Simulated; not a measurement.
# Si4Zr2S6, PBE: a self-consistent calculation at fixed positions

Program: an electronic-structure code (development build), plane waves with its own PAW datasets. The cell is disordered. It was generated, and needn't be a real material.

## Input

Lengths are in Å, energies in eV and positions fractional. Keys for the starting density, mixing and convergence are left out.

```yaml
crystal:
  lattice:
    - [7.052465, 0.020494, 0.433844]
    - [-1.52733, 5.183908, -4.063688]
    - [0.799251, 1.467234, 6.4123]
  atoms:
    - { symbol: Si, position: [0.940723, 0.276014, 0.973334] }
    - { symbol: Si, position: [0.487762, 0.700099, 0.281623] }
    - { symbol: Si, position: [0.63547, 0.008378, 0.099624] }
    - { symbol: Si, position: [0.647519, 0.952405, 0.680242] }
    - { symbol: Zr, position: [0.191162, 0.918111, 0.188022] }
    - { symbol: Zr, position: [0.810026, 0.587115, 0.804227] }
    - { symbol: S, position: [0.43045, 0.516987, 0.575927] }
    - { symbol: S, position: [0.851618, 0.141836, 0.421259] }
    - { symbol: S, position: [0.41393, 0.232181, 0.746538] }
    - { symbol: S, position: [0.135313, 0.441667, 0.341073] }
    - { symbol: S, position: [0.825823, 0.641173, 0.351483] }
    - { symbol: S, position: [0.225466, 0.827031, 0.68305] }
kpoints:
  mp_grid: { grid: [3, 3, 3], shift: [0.5, 0.0, 0.5] }
magnetization:
  spin_polarized: false
scf:
  occupations: { method: fermi_dirac }
  lower_state_search: "off"
hamiltonian:
  pseudopotentials: { kind: paw }
  xc: pbe
basis:
  ecutwfc: 420
```

## Result

- Free energy: -16317.9177 eV per cell, -1359.8265 eV per atom (its zero depends on the PAW datasets)
- Energy extrapolated to zero smearing: -16317.7666 eV per cell
- Valence electrons: 76
- k-points at the start of the run: 14
- Spin: not polarised

Electrons near each atom are the smooth valence density's integral over a sphere (radii in Å: Si 1.40, Zr 1.40, S 1.32). The spheres may overlap, only waves up to 11 Å⁻¹ are summed, and the values aren't ionic charges.

| Atom | Electrons |
|---|---|
| Si 1 | 2.81 |
| Si 2 | 2.93 |
| Si 3 | 3.05 |
| Si 4 | 2.99 |
| Zr 5 | 9.61 |
| Zr 6 | 9.62 |
| S 7 | 5.10 |
| S 8 | 5.19 |
| S 9 | 5.04 |
| S 10 | 5.12 |
| S 11 | 5.13 |
| S 12 | 5.10 |

Long-wave Fourier components of the smooth valence density, as its integral over the cell times exp(-iG·r), in electrons:

| h k l | d, Å | Re | Im |
|---|---|---|---|
| 1 0 0 | 6.803 | 3.75 | 0.70 |
| 0 1 0 | 5.946 | -2.18 | 8.48 |
| 0 0 1 | 5.936 | -5.90 | 0.00 |
| 0 1 -1 | 5.483 | 3.78 | 8.12 |
| 1 -1 0 | 5.014 | -1.79 | -8.83 |
| 1 -1 1 | 4.940 | 5.11 | -5.72 |
| 1 0 1 | 4.652 | -4.34 | -6.61 |
| 1 0 -1 | 4.312 | 8.66 | 8.01 |
| 1 1 0 | 4.082 | -0.31 | -6.20 |
| 1 1 -1 | 3.813 | -0.69 | 0.63 |
| 0 1 1 | 3.534 | 5.41 | -6.26 |
| 2 0 0 | 3.401 | -10.3 | 5.22 |
| 2 -1 1 | 3.299 | 0.10 | 1.89 |
| 1 -2 1 | 3.292 | -10.3 | 2.18 |

This state isn't known to be the ground state.
